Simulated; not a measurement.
# PrSb2Cu4, r2SCAN: a self-consistent calculation at fixed positions

Program: an electronic-structure code (development build), plane waves with its own PAW datasets. The cell is a known structure type with other elements put in, at an estimated volume. It was generated, and needn't be a real material.

## Input

Lengths are in Å, energies in eV and positions fractional. Keys for the starting density, mixing and convergence are left out.

```yaml
crystal:
  lattice:
    - [2.192521, 3.797553, 0.0]
    - [-2.192521, 3.797553, 0.0]
    - [0.0, -2.531702, 8.155918]
  atoms:
    - { symbol: Pr, position: [0.0, 0.0, 0.0] }
    - { symbol: Sb, position: [0.2474, 0.2474, 0.7422] }
    - { symbol: Sb, position: [0.7526, 0.7526, 0.2578] }
    - { symbol: Cu, position: [0.1434, 0.1434, 0.4302] }
    - { symbol: Cu, position: [0.8566, 0.8566, 0.5698] }
    - { symbol: Cu, position: [0.4385, 0.4385, 0.3155] }
    - { symbol: Cu, position: [0.5615, 0.5615, 0.6845] }
kpoints:
  mp_grid: { grid: [5, 5, 3], shift: [0.5, 0.5, 0.0] }
magnetization:
  spin_polarized: false
scf:
  occupations: { method: fermi_dirac, width: 0.0203 }
  lower_state_search: standard
hamiltonian:
  pseudopotentials: { kind: paw }
  xc: r2scan
basis:
  ecutwfc: 500
```

## Result

- Free energy: -46472.3759 eV per cell, -6638.9108 eV per atom (its zero depends on the PAW datasets)
- Energy extrapolated to zero smearing: -46472.3621 eV per cell
- Valence electrons: 119
- k-points at the start of the run: 24
- Spin: not polarised

Electrons near each atom are the smooth valence density's integral over a sphere (radii in Å: Pr 1.40, Sb 1.40, Cu 1.40). The spheres may overlap, only waves up to 11 Å⁻¹ are summed, and the values aren't ionic charges.

| Atom | Electrons |
|---|---|
| Pr 1 | 10.37 |
| Sb 2 | 13.33 |
| Sb 3 | 13.33 |
| Cu 4 | 18.52 |
| Cu 5 | 18.52 |
| Cu 6 | 18.63 |
| Cu 7 | 18.63 |

Long-wave Fourier components of the smooth valence density, as its integral over the cell times exp(-iG·r), in electrons:

| h k l | d, Å | Re | Im |
|---|---|---|---|
| 0 0 1 | 8.156 | -37.6 | 0.00 |
| 0 0 2 | 4.078 | -15.3 | 0.00 |
| 1 1 -1 | 3.753 | -2.16 | 0.00 |
| 0 1 0 | 3.753 | -2.17 | 0.00 |
| 1 0 0 | 3.753 | -2.17 | 0.00 |
| 1 1 0 | 3.627 | 1.84 | 0.00 |
| 0 1 -1 | 3.627 | 1.83 | 0.00 |
| 1 0 -1 | 3.627 | 1.83 | 0.00 |
| 1 1 -2 | 3.226 | -1.30 | 0.00 |
| 0 1 1 | 3.226 | -1.30 | 0.00 |
| 1 0 1 | 3.226 | -1.30 | 0.00 |
| 0 1 -2 | 3.000 | 11.3 | 0.00 |
| 1 0 -2 | 3.000 | 11.3 | 0.00 |
| 1 1 1 | 3.000 | 11.3 | 0.00 |

This state isn't known to be the ground state.
